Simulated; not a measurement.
# Hf4Si4Pd4, revPBE: a self-consistent calculation at fixed positions

Program: an electronic-structure code (development build), plane waves with its own PAW datasets. The cell is a slab in vacuum. It was generated, and needn't be a real material.

## Input

Lengths are in Å, energies in eV and positions fractional. Keys for the starting density, mixing and convergence are left out.

```yaml
crystal:
  lattice:
    - [6.504366, 0.0, 0.0]
    - [0.033749, 3.831595, 0.0]
    - [0.0, 0.0, 14.696757]
  atoms:
    - { symbol: Hf, position: [0.987776, 0.242848, 0.462621] }
    - { symbol: Hf, position: [0.428608, 0.745055, 0.216971] }
    - { symbol: Hf, position: [0.547393, 0.253838, 0.042291] }
    - { symbol: Hf, position: [0.950294, 0.763231, 0.289959] }
    - { symbol: Si, position: [0.730925, 0.241758, 0.194857] }
    - { symbol: Si, position: [0.685727, 0.780458, 0.455727] }
    - { symbol: Si, position: [0.230768, 0.288977, 0.311521] }
    - { symbol: Si, position: [0.227714, 0.787288, 0.066565] }
    - { symbol: Pd, position: [0.127354, 0.25581, 0.159161] }
    - { symbol: Pd, position: [0.323213, 0.789213, 0.404124] }
    - { symbol: Pd, position: [0.615126, 0.25425, 0.354378] }
    - { symbol: Pd, position: [0.86188, 0.769581, 0.099754] }
kpoints:
  mp_grid: { grid: [3, 5, 1], shift: [0.0, 0.5, 0.0] }
magnetization:
  spin_polarized: false
scf:
  occupations: { method: fermi_dirac }
  lower_state_search: "off"
hamiltonian:
  pseudopotentials: { kind: paw }
  xc: revpbe
basis:
  ecutwfc: 420
```

## Result

- Free energy: -93389.4433 eV per cell, -7782.4536 eV per atom (its zero depends on the PAW datasets)
- Energy extrapolated to zero smearing: -93389.3134 eV per cell
- Valence electrons: 192
- k-points at the start of the run: 8
- Spin: not polarised

Electrons near each atom are the smooth valence density's integral over a sphere (radii in Å: Hf 1.40, Si 1.40, Pd 1.40). The spheres may overlap, only waves up to 11 Å⁻¹ are summed, and the values aren't ionic charges.

| Atom | Electrons |
|---|---|
| Hf 1 | 23.86 |
| Hf 2 | 24.15 |
| Hf 3 | 23.84 |
| Hf 4 | 24.10 |
| Si 5 | 3.87 |
| Si 6 | 3.48 |
| Si 7 | 4.11 |
| Si 8 | 3.63 |
| Pd 9 | 17.73 |
| Pd 10 | 17.54 |
| Pd 11 | 17.60 |
| Pd 12 | 17.50 |

Long-wave Fourier components of the smooth valence density, as its integral over the cell times exp(-iG·r), in electrons:

| h k l | d, Å | Re | Im |
|---|---|---|---|
| 0 0 1 | 14.697 | -3.07 | -121 |
| 0 0 2 | 7.348 | -0.97 | 0.76 |
| 1 0 0 | 6.504 | 3.81 | 2.39 |
| 1 0 1 | 5.948 | -27.7 | 4.41 |
| 1 0 -1 | 5.948 | -21.0 | 8.92 |
| 0 0 3 | 4.899 | -2.04 | -35.4 |
| 1 0 2 | 4.870 | -0.31 | 13.1 |
| 1 0 -2 | 4.870 | -0.08 | 8.26 |
| 1 0 3 | 3.913 | -19.6 | 19.5 |
| 1 0 -3 | 3.913 | -34.2 | 18.7 |
| 0 1 0 | 3.832 | 6.08 | -0.09 |
| 0 1 1 | 3.708 | 16.5 | -2.83 |
| 0 1 -1 | 3.708 | -22.4 | 3.41 |
| 0 0 4 | 3.674 | 4.39 | 0.96 |

This state isn't known to be the ground state.
